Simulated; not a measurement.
# Cl8SbNa3, PBE: a self-consistent calculation at fixed positions

Program: an electronic-structure code (development build), plane waves with its own PAW datasets. The cell is a known structure type with other elements put in, then strained and with its atoms displaced. It was generated, and needn't be a real material.

## Input

Lengths are in Å, energies in eV and positions fractional. Keys for the starting density, mixing and convergence are left out.

```yaml
crystal:
  lattice:
    - [6.611695, -0.061369, 0.059694]
    - [0.910403, 6.630504, 0.061691]
    - [0.971236, 0.125291, 7.215655]
  atoms:
    - { symbol: Cl, position: [0.506634, 0.259865, 0.911637] }
    - { symbol: Cl, position: [0.48798, 0.746938, 0.086114] }
    - { symbol: Cl, position: [0.83228, 0.217293, 0.490684] }
    - { symbol: Cl, position: [0.143928, 0.775832, 0.495438] }
    - { symbol: Cl, position: [0.713944, 0.713156, 0.420592] }
    - { symbol: Cl, position: [0.287567, 0.297836, 0.557845] }
    - { symbol: Sb, position: [0.996853, 0.514271, 0.493569] }
    - { symbol: Na, position: [0.996066, 0.010416, 0.002267] }
    - { symbol: Na, position: [0.663113, 0.246872, 0.143987] }
    - { symbol: Na, position: [0.354687, 0.772486, 0.817138] }
    - { symbol: Cl, position: [0.116428, 0.467439, 0.203503] }
    - { symbol: Cl, position: [0.889467, 0.546109, 0.792523] }
kpoints:
  mp_grid: { grid: [3, 3, 3], shift: [0.5, 0.5, 0.5] }
magnetization:
  spin_polarized: false
scf:
  occupations: { method: fermi_dirac }
  lower_state_search: "off"
hamiltonian:
  pseudopotentials: { kind: paw }
  xc: pbe
basis:
  ecutwfc: 420
```

## Result

- Free energy: -19587.5826 eV per cell, -1632.2986 eV per atom (its zero depends on the PAW datasets)
- Energy extrapolated to zero smearing: -19587.5826 eV per cell
- Valence electrons: 98
- k-points at the start of the run: 14
- Spin: not polarised

Electrons near each atom are the smooth valence density's integral over a sphere (radii in Å: Cl 1.28, Sb 1.40, Na 1.40). The spheres may overlap, only waves up to 11 Å⁻¹ are summed, and the values aren't ionic charges.

| Atom | Electrons |
|---|---|
| Cl 1 | 6.28 |
| Cl 2 | 6.24 |
| Cl 3 | 6.26 |
| Cl 4 | 6.45 |
| Cl 5 | 6.31 |
| Cl 6 | 6.27 |
| Sb 7 | 13.94 |
| Na 8 | 8.04 |
| Na 9 | 8.58 |
| Na 10 | 8.38 |
| Cl 11 | 6.38 |
| Cl 12 | 6.35 |

Long-wave Fourier components of the smooth valence density, as its integral over the cell times exp(-iG·r), in electrons:

| h k l | d, Å | Re | Im |
|---|---|---|---|
| 0 0 1 | 7.205 | -6.05 | -0.81 |
| 0 1 0 | 6.636 | -17.0 | 1.13 |
| 1 0 0 | 6.496 | 12.2 | 1.13 |
| 1 0 1 | 5.194 | -12.2 | -0.76 |
| 1 1 0 | 4.954 | -0.57 | 1.08 |
| 0 1 1 | 4.948 | 11.7 | -1.72 |
| 0 1 -1 | 4.818 | 22.4 | -3.88 |
| 1 0 -1 | 4.525 | -26.9 | 2.80 |
| 1 -1 0 | 4.383 | -19.7 | -0.82 |
| 1 1 1 | 4.344 | 26.4 | -1.92 |
| 1 -1 1 | 3.876 | 13.4 | 0.71 |
| 1 1 -1 | 3.863 | 15.8 | -1.90 |
| 1 -1 -1 | 3.625 | 1.77 | 1.52 |
| 0 0 2 | 3.603 | 21.6 | 0.43 |

This state isn't known to be the ground state.
